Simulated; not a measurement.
# Mg2Sb2Eu, r2SCAN +U: a self-consistent calculation at fixed positions

Program: an electronic-structure code (development build), plane waves with its own PAW datasets. The cell is strained, with displaced atoms. It was generated, and needn't be a real material.

## Input

Lengths are in Å, energies in eV and positions fractional. Keys for the starting density, mixing and convergence are left out.

```yaml
crystal:
  lattice:
    - [4.58905, 0.070537, -0.005538]
    - [-2.233438, 3.999892, -0.093169]
    - [-0.00911, -0.18225, 8.015355]
  atoms:
    - { symbol: Mg, position: [0.386559, 0.675695, 0.678818] }
    - { symbol: Mg, position: [0.656318, 0.338078, 0.403564] }
    - { symbol: Sb, position: [0.710587, 0.331139, 0.705884] }
    - { symbol: Sb, position: [0.297566, 0.68481, 0.285214] }
    - { symbol: Eu, position: [0.953953, 0.961843, 0.978962] }
kpoints:
  mp_grid: { grid: [5, 5, 3], shift: [0.0, 0.0, 0.0] }
magnetization:
  spin_polarized: true
scf:
  occupations: { method: fermi_dirac, width: 0.0591 }
hamiltonian:
  pseudopotentials: { kind: paw }
  xc: r2scan
  hubbard:
    projectors: all-electron-ortho-atomic
    sites: [{ species: Eu, l: f, u: 3.63, j: 0.67 }]
basis:
  ecutwfc: 500
```

## Result

- Free energy: -25634.1791 eV per cell, -5126.8358 eV per atom (its zero depends on the PAW datasets)
- Energy extrapolated to zero smearing: -25634.1767 eV per cell
- Valence electrons: 67
- k-points at the start of the run: 38
- Spin: collinear
- Total spin moment of the cell: about 7.0 μB

Electrons near each atom are the smooth valence density's integral over a sphere (radii in Å: Mg 1.40, Sb 1.40, Eu 1.40). The spheres may overlap, only waves up to 11 Å⁻¹ are summed, and the values aren't ionic charges. The spin moments are the program's own, from other spheres that don't overlap.

| Atom | Electrons | Spin moment, μB |
|---|---|---|
| Mg 1 | 9.03 | 0.00 |
| Mg 2 | 9.08 | -0.01 |
| Sb 3 | 13.48 | -0.02 |
| Sb 4 | 13.24 | -0.04 |
| Eu 5 | 14.78 | 6.96 |

Eigenvalues of the Hubbard occupation matrices (spin up; spin down):

- Eu 5 4f: 0.99 0.99 0.99 1.00 1.00 1.00 1.00; 0.00 0.00 0.00 0.00 0.00 0.00 0.00

Long-wave Fourier components of the smooth valence density, as its integral over the cell times exp(-iG·r), in electrons:

| h k l | d, Å | Re | Im |
|---|---|---|---|
| 0 0 1 | 8.009 | -3.32 | 4.79 |
| 1 0 0 | 4.040 | -4.84 | 5.04 |
| 0 1 0 | 4.030 | -5.87 | 3.67 |
| 0 0 2 | 4.004 | -9.98 | 3.35 |
| 1 -1 0 | 3.936 | -9.53 | 0.64 |
| 0 1 -1 | 3.669 | 10.2 | 5.71 |
| 1 0 -1 | 3.643 | 29.8 | 0.39 |
| 1 0 1 | 3.572 | 6.41 | -1.31 |
| 1 -1 1 | 3.563 | 20.7 | 5.53 |
| 0 1 1 | 3.535 | 25.1 | 5.15 |
| 1 -1 -1 | 3.503 | 15.4 | 1.50 |
| 0 1 -2 | 2.909 | 13.9 | -6.77 |
| 1 0 -2 | 2.880 | 16.5 | 4.79 |
| 1 -1 2 | 2.838 | 25.6 | -4.35 |

A later search on this cell and these settings reached a state 3.3 meV per atom lower, so the state above isn't the ground state.
